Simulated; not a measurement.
# Sr4N2Al6, a composed functional: a self-consistent calculation at fixed positions

Program: an electronic-structure code (development build), plane waves with its own PAW datasets. The cell is a known structure type with other elements put in, at an estimated volume. It was generated, and needn't be a real material.

## Input

Lengths are in Å, energies in eV and positions fractional. Keys for the starting density, mixing and convergence are left out.

```yaml
crystal:
  lattice:
    - [6.333318, 0.0, 0.0]
    - [-3.166659, 5.484819, 0.0]
    - [0.0, 0.0, 10.081767]
  atoms:
    - { symbol: Sr, position: [0.3333, 0.6667, 0.05962] }
    - { symbol: Sr, position: [0.6666, 0.3333, 0.55962] }
    - { symbol: Sr, position: [0.3333, 0.6667, 0.44038] }
    - { symbol: Sr, position: [0.6667, 0.3334, 0.94038] }
    - { symbol: "N", position: [0.0, 0.0, 0.0] }
    - { symbol: "N", position: [0.0, 0.0, 0.5] }
    - { symbol: Al, position: [0.8336, 0.6672, 0.25] }
    - { symbol: Al, position: [0.1664, 0.8336, 0.75] }
    - { symbol: Al, position: [0.3328, 0.1664, 0.25] }
    - { symbol: Al, position: [0.1664, 0.3328, 0.75] }
    - { symbol: Al, position: [0.8336, 0.1664, 0.25] }
    - { symbol: Al, position: [0.6672, 0.8336, 0.75] }
kpoints:
  mp_grid: { grid: [4, 4, 2], shift: [0.0, 0.0, 0.0] }
magnetization:
  spin_polarized: false
scf:
  occupations: { method: fermi_dirac, width: 0.0235 }
  lower_state_search: "off"
hamiltonian:
  pseudopotentials: { kind: paw }
  xc: { exchange: rpw86, correlation: none }
basis:
  ecutwfc: 420
```

## Result

- Free energy: -18089.6737 eV per cell, -1507.4728 eV per atom (its zero depends on the PAW datasets)
- Energy extrapolated to zero smearing: -18089.6590 eV per cell
- Valence electrons: 68
- k-points at the start of the run: 14
- Spin: not polarised

Electrons near each atom are the smooth valence density's integral over a sphere (radii in Å: Sr 1.40, N 1.02, Al 1.40). The spheres may overlap, only waves up to 11 Å⁻¹ are summed, and the values aren't ionic charges.

| Atom | Electrons |
|---|---|
| Sr 1 | 7.98 |
| Sr 2 | 7.98 |
| Sr 3 | 7.98 |
| Sr 4 | 7.98 |
| N 5 | 4.25 |
| N 6 | 4.25 |
| Al 7 | 1.74 |
| Al 8 | 1.74 |
| Al 9 | 1.74 |
| Al 10 | 1.74 |
| Al 11 | 1.74 |
| Al 12 | 1.74 |

Long-wave Fourier components of the smooth valence density, as its integral over the cell times exp(-iG·r), in electrons:

| h k l | d, Å | Re | Im |
|---|---|---|---|
| 0 1 0 | 5.485 | -3.83 | 0.00 |
| 1 0 0 | 5.485 | -3.83 | 0.00 |
| 1 -1 0 | 5.485 | -3.83 | 0.00 |
| 0 0 2 | 5.041 | 19.3 | 0.00 |
| 0 1 1 | 4.818 | 5.95 | 0.00 |
| 0 1 -1 | 4.818 | -5.96 | 0.00 |
| 1 0 1 | 4.818 | -5.95 | 0.00 |
| 1 0 -1 | 4.818 | 5.96 | 0.00 |
| 1 -1 1 | 4.818 | 5.95 | 0.00 |
| 1 -1 -1 | 4.818 | -5.95 | 0.00 |
| 0 1 2 | 3.712 | -1.13 | 0.00 |
| 0 1 -2 | 3.712 | -1.13 | 0.00 |
| 1 0 2 | 3.712 | -1.13 | 0.00 |
| 1 0 -2 | 3.712 | -1.13 | 0.00 |

This state isn't known to be the ground state.
